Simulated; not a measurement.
# Rh3SiLu, PBE +U with spin-orbit coupling: a self-consistent calculation at fixed positions

Program: an electronic-structure code (development build), plane waves with its own PAW datasets. The cell is a known structure type with other elements put in, at an estimated volume. It was generated, and needn't be a real material.

## Input

Lengths are in Å, energies in eV and positions fractional. Keys for the starting density, mixing and convergence are left out.

```yaml
crystal:
  lattice:
    - [4.30523, 0.0, 0.0]
    - [0.0, 4.30523, 0.0]
    - [0.0, 0.0, 4.30523]
  atoms:
    - { symbol: Rh, position: [0.0, 0.5, 0.5], spin: 1, spin_axis: [0.0, 0.0, 1.0] }
    - { symbol: Rh, position: [0.5, 0.0, 0.5], spin: 1, spin_axis: [0.0, 0.0, 1.0] }
    - { symbol: Rh, position: [0.5, 0.5, 0.0], spin: 1, spin_axis: [0.0, 0.0, 1.0] }
    - { symbol: Si, position: [0.5, 0.5, 0.5] }
    - { symbol: Lu, position: [0.0, 0.0, 0.0] }
kpoints:
  mp_grid: { grid: [4, 4, 4], shift: [0.0, 0.0, 0.0] }
magnetization:
  noncollinear: true
  spin_orbit: true
scf:
  occupations: { method: fermi_dirac }
hamiltonian:
  pseudopotentials: { kind: paw_fr }
  xc: pbe
  hubbard:
    sites: [{ species: Rh, l: d, u_eff: 1.32 }]
    projectors: all-electron-ortho-atomic
basis:
  ecutwfc: 420
```

## Result

- Free energy: -34599.7598 eV per cell, -6919.9520 eV per atom (its zero depends on the PAW datasets)
- Energy extrapolated to zero smearing: -34599.7512 eV per cell
- Valence electrons: 80
- k-points at the start of the run: 18
- Spin: spinor wavefunctions, with every site's spin moment under 0.01 μB

Electrons near each atom are the smooth valence density's integral over a sphere (radii in Å: Rh 1.40, Si 1.40, Lu 1.40). The spheres may overlap, only waves up to 11 Å⁻¹ are summed, and the values aren't ionic charges.

| Atom | Electrons |
|---|---|
| Rh 1 | 16.65 |
| Rh 2 | 16.65 |
| Rh 3 | 16.65 |
| Si 4 | 5.66 |
| Lu 5 | 22.80 |

Eigenvalues of the Hubbard occupation matrices (spin and orbital together):

- Rh 1 4d: 0.81 0.81 0.82 0.82 0.86 0.86 0.88 0.88 0.93 0.93
- Rh 2 4d: 0.81 0.81 0.82 0.82 0.86 0.86 0.88 0.88 0.93 0.93
- Rh 3 4d: 0.81 0.81 0.82 0.82 0.86 0.86 0.88 0.88 0.93 0.93

Long-wave Fourier components of the smooth valence density, as its integral over the cell times exp(-iG·r), in electrons:

| h k l | d, Å | Re | Im |
|---|---|---|---|
| 0 0 1 | 4.305 | 4.64 | 0.00 |
| 0 1 0 | 4.305 | 4.64 | 0.00 |
| 1 0 0 | 4.305 | 4.64 | 0.00 |
| 0 1 1 | 3.044 | 7.50 | 0.00 |
| 0 1 -1 | 3.044 | 7.50 | 0.00 |
| 1 0 1 | 3.044 | 7.50 | 0.00 |
| 1 0 -1 | 3.044 | 7.50 | 0.00 |
| 1 1 0 | 3.044 | 7.50 | 0.00 |
| 1 -1 0 | 3.044 | 7.50 | 0.00 |
| 1 1 1 | 2.486 | 41.4 | 0.00 |
| 1 1 -1 | 2.486 | 41.4 | 0.00 |
| 1 -1 1 | 2.486 | 41.4 | 0.00 |
| 1 -1 -1 | 2.486 | 41.4 | 0.00 |
| 0 0 2 | 2.153 | 36.0 | 0.00 |

This state isn't known to be the ground state.
